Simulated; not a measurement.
# N2Ti2I2, a composed functional: a self-consistent calculation at fixed positions

Program: an electronic-structure code (development build), plane waves with its own PAW datasets. The cell matches entry 1537488 of the Crystallography Open Database, at 1.046 times its volume per atom.

## Input

Lengths are in Å, energies in eV and positions fractional. Keys for the starting density, mixing and convergence are left out.

```yaml
crystal:
  lattice:
    - [4.00102153, 0.0, 0.0]
    - [0.0, 3.56853354, 0.0]
    - [0.0, 0.0, 9.09138489]
  atoms:
    - { symbol: "N", position: [0.0, 0.0, 0.97] }
    - { symbol: "N", position: [0.5, 0.5, 0.03] }
    - { symbol: Ti, position: [0.0, 0.5, 0.08] }
    - { symbol: Ti, position: [0.5, 0.0, 0.92] }
    - { symbol: I, position: [0.0, 0.0, 0.315] }
    - { symbol: I, position: [0.5, 0.5, 0.685] }
kpoints:
  mp_grid: { grid: [5, 5, 2], shift: [0.0, 0.0, 0.0] }
magnetization:
  spin_polarized: false
scf:
  occupations: { method: fermi_dirac, width: 0.0608 }
  lower_state_search: "off"
hamiltonian:
  pseudopotentials: { kind: paw }
  xc: { exchange: rpw86, correlation: lda }
basis:
  ecutwfc: 420
```

## Result

- Free energy: -21137.5403 eV per cell, -3522.9234 eV per atom (its zero depends on the PAW datasets)
- Energy extrapolated to zero smearing: -21137.5390 eV per cell
- Valence electrons: 68
- k-points at the start of the run: 18
- Spin: not polarised

Electrons near each atom are the smooth valence density's integral over a sphere (radii in Å: N 1.02, Ti 1.40, I 1.40). The spheres may overlap, only waves up to 11 Å⁻¹ are summed, and the values aren't ionic charges.

| Atom | Electrons |
|---|---|
| N 1 | 5.00 |
| N 2 | 5.00 |
| Ti 3 | 11.33 |
| Ti 4 | 11.33 |
| I 5 | 15.18 |
| I 6 | 15.18 |

Long-wave Fourier components of the smooth valence density, as its integral over the cell times exp(-iG·r), in electrons:

| h k l | d, Å | Re | Im |
|---|---|---|---|
| 0 0 1 | 9.091 | 16.4 | 0.00 |
| 0 0 2 | 4.546 | -0.23 | 0.00 |
| 1 0 1 | 3.662 | 0.00 | -28.1 |
| 1 0 -1 | 3.662 | 0.00 | 28.1 |
| 0 1 1 | 3.322 | 0.00 | -11.4 |
| 0 1 -1 | 3.322 | 0.00 | 11.4 |
| 0 0 3 | 3.030 | 26.2 | 0.00 |
| 1 0 2 | 3.003 | 0.00 | 5.04 |
| 1 0 -2 | 3.003 | 0.00 | -5.04 |
| 0 1 2 | 2.807 | 0.00 | 28.0 |
| 0 1 -2 | 2.807 | 0.00 | -28.0 |
| 1 1 0 | 2.663 | 11.4 | 0.00 |
| 1 -1 0 | 2.663 | 11.4 | 0.00 |
| 1 1 1 | 2.556 | -12.0 | 0.00 |

This state isn't known to be the ground state.
